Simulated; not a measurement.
# Sn2Pb2Na2, HSE06: a self-consistent calculation at fixed positions

Program: an electronic-structure code (development build), plane waves with its own PAW datasets. The cell is a known structure type with other elements put in, at an estimated volume. It was generated, and needn't be a real material.

## Input

Lengths are in Å, energies in eV and positions fractional. Keys for the starting density, mixing and convergence are left out.

```yaml
crystal:
  lattice:
    - [4.648564, 0.0, 0.0]
    - [-2.324282, 4.025775, 0.0]
    - [0.0, 0.0, 10.454782]
  atoms:
    - { symbol: Sn, position: [0.3333, 0.6667, 0.25] }
    - { symbol: Sn, position: [0.6666, 0.3333, 0.75] }
    - { symbol: Pb, position: [0.3333, 0.6667, 0.75] }
    - { symbol: Pb, position: [0.6666, 0.3333, 0.25] }
    - { symbol: Na, position: [0.0, 0.0, 0.0] }
    - { symbol: Na, position: [0.0, 0.0, 0.5] }
kpoints:
  mp_grid: { grid: [3, 3, 1], shift: [0, 0, 0] }
magnetization:
  spin_polarized: false
scf:
  occupations: { method: fermi_dirac, width: 0.0525 }
hamiltonian:
  pseudopotentials: { kind: paw }
  xc: hse06
basis:
  ecutwfc: 420
```

## Result

The hybrid ran on the mesh above. Its free energy and density were then corrected to a 5×5×2 mesh, by adding the change that a PBE run showed between the two meshes.

- Free energy: -38848.2480 eV per cell, -6474.7080 eV per atom (its zero depends on the PAW datasets)
- Valence electrons: 74
- k-points at the start of the run: 4
- Spin: not polarised

Electrons near each atom are the smooth valence density's integral over a sphere (radii in Å: Sn 1.40, Pb 1.40, Na 1.40). The spheres may overlap, only waves up to 11 Å⁻¹ are summed, and the values aren't ionic charges.

| Atom | Electrons |
|---|---|
| Sn 1 | 12.38 |
| Sn 2 | 12.38 |
| Pb 3 | 12.24 |
| Pb 4 | 12.24 |
| Na 5 | 8.15 |
| Na 6 | 8.15 |

Long-wave Fourier components of the smooth valence density, as its integral over the cell times exp(-iG·r), in electrons:

| h k l | d, Å | Re | Im |
|---|---|---|---|
| 0 0 2 | 5.227 | -29.3 | 0.00 |
| 0 1 0 | 4.026 | -5.07 | 0.00 |
| 1 0 0 | 4.026 | -5.09 | -0.01 |
| 1 -1 0 | 4.026 | -5.09 | -0.01 |
| 0 1 1 | 3.757 | 0.85 | 0.00 |
| 0 1 -1 | 3.757 | -0.85 | 0.00 |
| 1 0 1 | 3.757 | -0.85 | 0.00 |
| 1 0 -1 | 3.757 | 0.85 | 0.00 |
| 1 -1 1 | 3.757 | 0.85 | 0.00 |
| 1 -1 -1 | 3.757 | -0.85 | 0.00 |
| 0 1 2 | 3.189 | 30.1 | 0.00 |
| 0 1 -2 | 3.189 | 30.1 | 0.00 |
| 1 0 2 | 3.189 | 30.1 | 0.01 |
| 1 0 -2 | 3.189 | 30.1 | 0.01 |

This state isn't known to be the ground state.
